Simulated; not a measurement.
# B8Mo2Th2, PBE: a self-consistent calculation at fixed positions

Program: an electronic-structure code (development build), plane waves with its own PAW datasets. The cell is strained, with displaced atoms. It was generated, and needn't be a real material.

## Input

Lengths are in Å, energies in eV and positions fractional. Keys for the starting density, mixing and convergence are left out.

```yaml
crystal:
  lattice:
    - [3.681523, 4.760616, 0.002473]
    - [3.680398, -4.759745, -0.012318]
    - [0.004962, -0.005775, -3.713942]
  atoms:
    - { symbol: B, position: [0.402379, 0.400666, 0.487546] }
    - { symbol: B, position: [0.586512, 0.589539, 0.48898] }
    - { symbol: Mo, position: [0.154034, 0.173732, 0.012533] }
    - { symbol: Mo, position: [0.828771, 0.806444, 0.98983] }
    - { symbol: B, position: [0.101685, 0.918617, 0.487544] }
    - { symbol: B, position: [0.914594, 0.116381, 0.47455] }
    - { symbol: B, position: [0.385343, 0.091996, 0.520499] }
    - { symbol: B, position: [0.620143, 0.939867, 0.490001] }
    - { symbol: B, position: [0.10767, 0.370662, 0.517746] }
    - { symbol: B, position: [0.901583, 0.626267, 0.524423] }
    - { symbol: Th, position: [0.32404, 0.729553, 0.005598] }
    - { symbol: Th, position: [0.725758, 0.307373, 0.995985] }
kpoints:
  mp_grid: { grid: [3, 3, 5], shift: [0.5, 0.0, 0.0] }
magnetization:
  spin_polarized: false
scf:
  occupations: { method: fermi_dirac }
  lower_state_search: "off"
hamiltonian:
  pseudopotentials: { kind: paw }
  xc: pbe
basis:
  ecutwfc: 420
```

## Result

- Free energy: -37629.5273 eV per cell, -3135.7939 eV per atom (its zero depends on the PAW datasets)
- Energy extrapolated to zero smearing: -37629.4625 eV per cell
- Valence electrons: 76
- k-points at the start of the run: 23
- Spin: not polarised

Electrons near each atom are the smooth valence density's integral over a sphere (radii in Å: B 1.15, Mo 1.40, Th 1.40). The spheres may overlap, only waves up to 11 Å⁻¹ are summed, and the values aren't ionic charges.

| Atom | Electrons |
|---|---|
| B 1 | 3.70 |
| B 2 | 3.58 |
| Mo 3 | 13.23 |
| Mo 4 | 13.12 |
| B 5 | 3.32 |
| B 6 | 3.48 |
| B 7 | 3.18 |
| B 8 | 3.08 |
| B 9 | 3.29 |
| B 10 | 3.15 |
| Th 11 | 8.83 |
| Th 12 | 8.88 |

Long-wave Fourier components of the smooth valence density, as its integral over the cell times exp(-iG·r), in electrons:

| h k l | d, Å | Re | Im |
|---|---|---|---|
| 1 0 0 | 5.824 | 7.30 | 1.11 |
| 0 1 0 | 5.823 | 6.13 | 0.02 |
| 1 -1 0 | 4.760 | 12.8 | 0.35 |
| 0 0 1 | 3.714 | 15.3 | -0.30 |
| 1 1 0 | 3.681 | -1.88 | -4.32 |
| 0 1 1 | 3.137 | 3.26 | 0.86 |
| 1 0 1 | 3.132 | 4.83 | 1.23 |
| 1 0 -1 | 3.131 | 6.90 | 1.07 |
| 0 1 -1 | 3.126 | 4.93 | 1.76 |
| 1 -1 -1 | 2.933 | 5.49 | 0.59 |
| 1 -1 1 | 2.924 | 6.91 | -0.36 |
| 2 -1 0 | 2.914 | 12.2 | -0.93 |
| 1 -2 0 | 2.914 | 4.82 | 0.19 |
| 2 0 0 | 2.912 | -9.07 | 1.01 |

This state isn't known to be the ground state.
